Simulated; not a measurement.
# Ni2H2Nd, a composed functional: a self-consistent calculation at fixed positions

Program: an electronic-structure code (development build), plane waves with its own PAW datasets. The cell is a known structure type with other elements put in, at an estimated volume. It was generated, and needn't be a real material.

## Input

Lengths are in Å, energies in eV and positions fractional. Keys for the starting density, mixing and convergence are left out.

```yaml
crystal:
  lattice:
    - [3.83024562, 0.0, 0.0]
    - [-1.91512231, 3.31709095, 0.0]
    - [0.0, 0.0, 3.91041329]
  atoms:
    - { symbol: Ni, position: [0.3333, 0.6667, 0.5], spin: 2.0 }
    - { symbol: Ni, position: [0.6666, 0.3333, 0.5], spin: 2.0 }
    - { symbol: H, position: [0.6667, 0.3333, 0.0] }
    - { symbol: H, position: [0.3334, 0.6667, 0.0] }
    - { symbol: Nd, position: [0.0, 0.0, 0.0], spin: 3.0 }
kpoints:
  mp_grid: { grid: [5, 5, 5], shift: [0, 0, 0] }
magnetization:
  spin_polarized: true
scf:
  occupations: { method: fermi_dirac }
hamiltonian:
  pseudopotentials: { kind: paw }
  xc:
    exchange: pbe
    correlation: pbe
    exx: { coeff: 0.154, omega: 0.215 }
basis:
  ecutwfc: 420
```

## Result

- Free energy: -19041.9135 eV per cell, -3808.3827 eV per atom (its zero depends on the PAW datasets)
- Energy extrapolated to zero smearing: -19041.8937 eV per cell
- Valence electrons: 52
- k-points at the start of the run: 27
- Spin: collinear
- Total spin moment of the cell: about 3.9 μB

Electrons near each atom are the smooth valence density's integral over a sphere (radii in Å: Ni 1.38, H 0.66, Nd 1.40). The spheres may overlap, only waves up to 11 Å⁻¹ are summed, and the values aren't ionic charges. The spin moments are the program's own, from other spheres that don't overlap.

| Atom | Electrons | Spin moment, μB |
|---|---|---|
| Ni 1 | 18.14 | 0.55 |
| Ni 2 | 18.14 | 0.55 |
| H 3 | 0.70 | 0.01 |
| H 4 | 0.70 | 0.01 |
| Nd 5 | 11.69 | 2.79 |

Long-wave Fourier components of the smooth valence density, as its integral over the cell times exp(-iG·r), in electrons:

| h k l | d, Å | Re | Im |
|---|---|---|---|
| 0 0 1 | 3.910 | -20.0 | 0.00 |
| 0 1 0 | 3.317 | -7.64 | 0.00 |
| 1 0 0 | 3.317 | -7.65 | 0.00 |
| 1 -1 0 | 3.317 | -7.65 | 0.00 |
| 0 1 1 | 2.530 | 16.9 | 0.00 |
| 0 1 -1 | 2.530 | 16.9 | 0.00 |
| 1 -1 1 | 2.530 | 16.9 | 0.00 |
| 1 -1 -1 | 2.530 | 16.9 | 0.00 |
| 1 0 1 | 2.530 | 16.9 | 0.00 |
| 1 0 -1 | 2.530 | 16.9 | 0.00 |
| 0 0 2 | 1.955 | 24.4 | 0.00 |
| 1 1 0 | 1.915 | 23.8 | 0.01 |
| 1 -2 0 | 1.915 | 23.8 | 0.01 |
| 2 -1 0 | 1.915 | 23.8 | 0.01 |

This state isn't known to be the ground state. An open f shell has many self-consistent states, and a run often ends in a higher one.
